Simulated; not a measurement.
# O6NbLaBa2, BLYP: a self-consistent calculation at fixed positions

Program: an electronic-structure code (development build), plane waves with its own PAW datasets. The cell matches entry 1528503 of the Crystallography Open Database, at 0.994 times its volume per atom.

## Input

Lengths are in Å, energies in eV and positions fractional. Keys for the starting density, mixing and convergence are left out.

```yaml
crystal:
  lattice:
    - [3.039756, 3.039307, 4.292946]
    - [3.039756, -3.039307, 4.292946]
    - [3.091907, 3.039307, -4.292946]
  atoms:
    - { symbol: O, position: [0.28, 0.582, 0.302] }
    - { symbol: O, position: [0.72, 0.418, 0.698] }
    - { symbol: Nb, position: [0.5, 0.5, 0.0] }
    - { symbol: La, position: [0.0, 0.5, 0.5] }
    - { symbol: Ba, position: [0.7516, 0.9953, 0.2437] }
    - { symbol: Ba, position: [0.2484, 0.0047, 0.7563] }
    - { symbol: O, position: [0.271, 0.963, 0.192] }
    - { symbol: O, position: [0.229, 0.537, 0.808] }
    - { symbol: O, position: [0.729, 0.037, 0.808] }
    - { symbol: O, position: [0.771, 0.463, 0.192] }
kpoints:
  mp_grid: { grid: [4, 4, 4], shift: [0.0, 0.0, 0.5] }
magnetization:
  spin_polarized: false
scf:
  occupations: { method: fermi_dirac, width: 0.0734 }
  lower_state_search: "off"
hamiltonian:
  pseudopotentials: { kind: paw }
  xc: blyp
basis:
  ecutwfc: 420
```

## Result

- Free energy: -26202.6074 eV per cell, -2620.2607 eV per atom (its zero depends on the PAW datasets)
- Energy extrapolated to zero smearing: -26202.6074 eV per cell
- Valence electrons: 80
- k-points at the start of the run: 20
- Spin: not polarised

Electrons near each atom are the smooth valence density's integral over a sphere (radii in Å: O 0.95, Nb 1.40, La 1.40, Ba 1.40). The spheres may overlap, only waves up to 11 Å⁻¹ are summed, and the values aren't ionic charges.

| Atom | Electrons |
|---|---|
| O 1 | 5.74 |
| O 2 | 5.74 |
| Nb 3 | 12.02 |
| La 4 | 8.42 |
| Ba 5 | 7.37 |
| Ba 6 | 7.37 |
| O 7 | 5.73 |
| O 8 | 5.73 |
| O 9 | 5.73 |
| O 10 | 5.73 |

Long-wave Fourier components of the smooth valence density, as its integral over the cell times exp(-iG·r), in electrons:

| h k l | d, Å | Re | Im |
|---|---|---|---|
| 0 0 1 | 5.004 | 7.29 | 0.00 |
| 1 1 0 | 4.976 | 11.6 | 0.00 |
| 0 1 -1 | 4.961 | -4.34 | 0.00 |
| 1 0 0 | 4.961 | -4.34 | 0.00 |
| 1 0 1 | 4.317 | -13.5 | 0.00 |
| 0 1 0 | 4.317 | -13.5 | 0.00 |
| 1 1 -1 | 4.293 | 14.9 | 0.00 |
| 1 1 1 | 3.066 | 6.26 | 0.00 |
| 0 1 -2 | 3.050 | -8.87 | 0.00 |
| 1 0 -1 | 3.050 | -8.87 | 0.00 |
| 1 -1 1 | 3.039 | 8.69 | 0.00 |
| 1 2 -1 | 3.038 | -12.2 | 0.00 |
| 2 1 0 | 3.038 | -12.2 | 0.00 |
| 1 0 2 | 2.612 | 4.10 | 0.00 |

This state isn't known to be the ground state.
